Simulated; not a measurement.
# SnLi2Au, r2SCAN: a self-consistent calculation at fixed positions

Program: an electronic-structure code (development build), plane waves with its own PAW datasets. The cell is a known structure type with other elements put in, then strained and with its atoms displaced. It was generated, and needn't be a real material.

## Input

Lengths are in Å, energies in eV and positions fractional. Keys for the starting density, mixing and convergence are left out.

```yaml
crystal:
  lattice:
    - [0.021998, 3.29559, 3.257801]
    - [3.344187, -0.034392, 3.31419]
    - [3.370964, 3.378757, -0.06117]
  atoms:
    - { symbol: Sn, position: [0.960651, 0.002713, 0.020334] }
    - { symbol: Li, position: [0.247175, 0.381623, 0.149719] }
    - { symbol: Au, position: [0.793328, 0.699892, 0.839453] }
    - { symbol: Li, position: [0.454774, 0.508697, 0.53456] }
kpoints:
  mp_grid: { grid: [5, 5, 5], shift: [0.0, 0.5, 0.5] }
magnetization:
  spin_polarized: false
scf:
  occupations: { method: fermi_dirac }
  lower_state_search: "off"
hamiltonian:
  pseudopotentials: { kind: paw }
  xc: r2scan
basis:
  ecutwfc: 500
```

## Result

- Free energy: -19613.7145 eV per cell, -4903.4286 eV per atom (its zero depends on the PAW datasets)
- Energy extrapolated to zero smearing: -19613.6977 eV per cell
- Valence electrons: 39
- k-points at the start of the run: 63
- Spin: not polarised

Electrons near each atom are the smooth valence density's integral over a sphere (radii in Å: Sn 1.40, Li 1.40, Au 1.40). The spheres may overlap, only waves up to 11 Å⁻¹ are summed, and the values aren't ionic charges.

| Atom | Electrons |
|---|---|
| Sn 1 | 12.36 |
| Li 2 | 2.89 |
| Au 3 | 17.97 |
| Li 4 | 2.68 |

Long-wave Fourier components of the smooth valence density, as the integral over the cell of the density times exp(-iG·r), in electrons:

| h k l | d, Å | Re | Im |
|---|---|---|---|
| 0 0 1 | 3.921 | 16.7 | 9.50 |
| 0 1 0 | 3.880 | 1.79 | 12.0 |
| 1 1 1 | 3.826 | 1.02 | -9.15 |
| 1 0 0 | 3.793 | 11.2 | 13.1 |
| 1 0 1 | 3.353 | 0.67 | 9.51 |
| 0 1 1 | 3.346 | -3.66 | 1.70 |
| 1 1 0 | 3.315 | -3.54 | 3.37 |
| 0 1 -1 | 2.400 | 14.0 | 6.44 |
| 1 1 2 | 2.386 | 13.7 | -7.83 |
| 1 0 -1 | 2.356 | 17.2 | 4.72 |
| 1 2 1 | 2.354 | 17.5 | -2.71 |
| 1 -1 0 | 2.351 | 16.0 | -1.60 |
| 2 1 1 | 2.317 | 15.0 | -3.90 |
| 1 0 2 | 2.048 | -4.75 | -0.60 |

This state isn't known to be the ground state.
